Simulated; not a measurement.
# Ag2YIn, PBE: a self-consistent calculation at fixed positions

Program: an electronic-structure code (development build), plane waves with its own PAW datasets. The cell matches entry 1509655 of the Crystallography Open Database, at 1.006 times its volume per atom.

## Input

Lengths are in Å, energies in eV and positions fractional. Keys for the starting density, mixing and convergence are left out.

```yaml
crystal:
  lattice:
    - [0.0, 3.463425, 3.463425]
    - [3.463425, 0.0, 3.463425]
    - [3.463425, 3.463425, 0.0]
  atoms:
    - { symbol: Ag, position: [0.25, 0.25, 0.25] }
    - { symbol: Ag, position: [0.75, 0.75, 0.75] }
    - { symbol: "Y", position: [0.5, 0.5, 0.5] }
    - { symbol: In, position: [0.0, 0.0, 0.0] }
kpoints:
  mp_grid: { grid: [5, 5, 5], shift: [0.0, 0.0, 0.0] }
magnetization:
  spin_polarized: false
scf:
  occupations: { method: fermi_dirac }
  lower_state_search: "off"
hamiltonian:
  pseudopotentials: { kind: paw }
  xc: pbe
basis:
  ecutwfc: 420
```

## Result

- Free energy: -24629.1645 eV per cell, -6157.2911 eV per atom (its zero depends on the PAW datasets)
- Energy extrapolated to zero smearing: -24629.1405 eV per cell
- Valence electrons: 62
- k-points at the start of the run: 10
- Spin: not polarised

Electrons near each atom are the smooth valence density's integral over a sphere (radii in Å: Ag 1.40, Y 1.40, In 1.40). The spheres may overlap, only waves up to 11 Å⁻¹ are summed, and the values aren't ionic charges.

| Atom | Electrons |
|---|---|
| Ag 1 | 18.15 |
| Ag 2 | 18.15 |
| Y 3 | 8.91 |
| In 4 | 11.50 |

Long-wave Fourier components of the smooth valence density, as the integral over the cell of the density times exp(-iG·r), in electrons:

| h k l | d, Å | Re | Im |
|---|---|---|---|
| 0 0 1 | 3.999 | 2.44 | 0.00 |
| 0 1 0 | 3.999 | 2.44 | 0.00 |
| 1 0 0 | 3.999 | 2.44 | 0.00 |
| 1 1 1 | 3.999 | 2.44 | 0.00 |
| 0 1 1 | 3.463 | -13.2 | 0.00 |
| 1 0 1 | 3.463 | -13.2 | 0.00 |
| 1 1 0 | 3.463 | -13.2 | 0.00 |
| 0 1 -1 | 2.449 | 31.3 | 0.00 |
| 1 0 -1 | 2.449 | 31.3 | 0.00 |
| 1 1 2 | 2.449 | 31.3 | 0.00 |
| 1 2 1 | 2.449 | 31.3 | 0.00 |
| 1 -1 0 | 2.449 | 31.3 | 0.00 |
| 2 1 1 | 2.449 | 31.3 | 0.00 |
| 0 1 2 | 2.088 | 1.91 | 0.00 |

This state isn't known to be the ground state.
